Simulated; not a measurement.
# Mn2Se4Cs4, LDA with spin-orbit coupling: a self-consistent calculation at fixed positions

Program: an electronic-structure code (development build), plane waves with its own PAW datasets. The cell is a known structure type with other elements put in, at an estimated volume. It was generated, and needn't be a real material.

## Input

Lengths are in Å, energies in eV and positions fractional. Keys for the starting density, mixing and convergence are left out.

```yaml
crystal:
  lattice:
    - [0.0, 0.0, 6.609073]
    - [7.81981, 0.0, 0.0]
    - [3.909905, 7.100066, -3.304537]
  atoms:
    - { symbol: Mn, position: [0.25, 0.0, 0.0] }
    - { symbol: Mn, position: [0.75, 0.0, 0.0] }
    - { symbol: Se, position: [0.9047, 0.2732, 0.8094] }
    - { symbol: Se, position: [0.0953, 0.7268, 0.1906] }
    - { symbol: Se, position: [0.5953, 0.0826, 0.1906] }
    - { symbol: Se, position: [0.4047, 0.9174, 0.8094] }
    - { symbol: Cs, position: [0.1504, 0.1924, 0.3008] }
    - { symbol: Cs, position: [0.8496, 0.8076, 0.6992] }
    - { symbol: Cs, position: [0.3496, 0.4932, 0.6992] }
    - { symbol: Cs, position: [0.6504, 0.5068, 0.3008] }
kpoints:
  mp_grid: { grid: [3, 3, 3], shift: [0.0, 0.0, 0.0] }
magnetization:
  noncollinear: true
  spin_orbit: true
scf:
  occupations: { method: fermi_dirac }
hamiltonian:
  pseudopotentials: { kind: paw_fr }
  xc: lda
basis:
  ecutwfc: 420
```

## Result

- Free energy: -51257.2647 eV per cell, -5125.7265 eV per atom (its zero depends on the PAW datasets)
- Energy extrapolated to zero smearing: -51257.0198 eV per cell
- Valence electrons: 130
- k-points at the start of the run: 27 (the crystal's symmetry wasn't imposed)
- Spin: spinor wavefunctions, with every site's spin moment under 0.01 μB

Electrons near each atom are the smooth valence density's integral over a sphere (radii in Å: Mn 1.40, Se 1.40, Cs 1.40). The spheres may overlap, only waves up to 11 Å⁻¹ are summed, and the values aren't ionic charges.

| Atom | Electrons |
|---|---|
| Mn 1 | 14.25 |
| Mn 2 | 14.25 |
| Se 3 | 14.99 |
| Se 4 | 14.99 |
| Se 5 | 14.99 |
| Se 6 | 14.99 |
| Cs 7 | 6.68 |
| Cs 8 | 6.68 |
| Cs 9 | 6.68 |
| Cs 10 | 6.68 |

Long-wave Fourier components of the smooth valence density, as its integral over the cell times exp(-iG·r), in electrons:

| h k l | d, Å | Re | Im |
|---|---|---|---|
| 0 0 1 | 7.100 | 40.7 | 0.00 |
| 0 1 0 | 6.850 | 40.1 | 0.00 |
| 0 1 1 | 6.850 | 40.1 | 0.00 |
| 1 1 -1 | 4.114 | -28.0 | 0.00 |
| 1 -1 -2 | 4.114 | 28.0 | 0.00 |
| 1 1 1 | 4.114 | 28.0 | 0.00 |
| 1 -1 0 | 4.114 | -28.0 | 0.00 |
| 0 1 2 | 4.049 | 28.8 | 0.00 |
| 0 1 -1 | 4.049 | 28.8 | 0.00 |
| 0 2 1 | 3.910 | -14.8 | 0.00 |
| 0 0 2 | 3.550 | -25.7 | 0.00 |
| 0 2 0 | 3.425 | 13.3 | 0.00 |
| 0 2 2 | 3.425 | 13.3 | 0.00 |
| 2 0 -1 | 3.304 | 38.6 | 0.00 |

A later search on this cell and these settings reached a lower state, so the state above isn't the ground state.
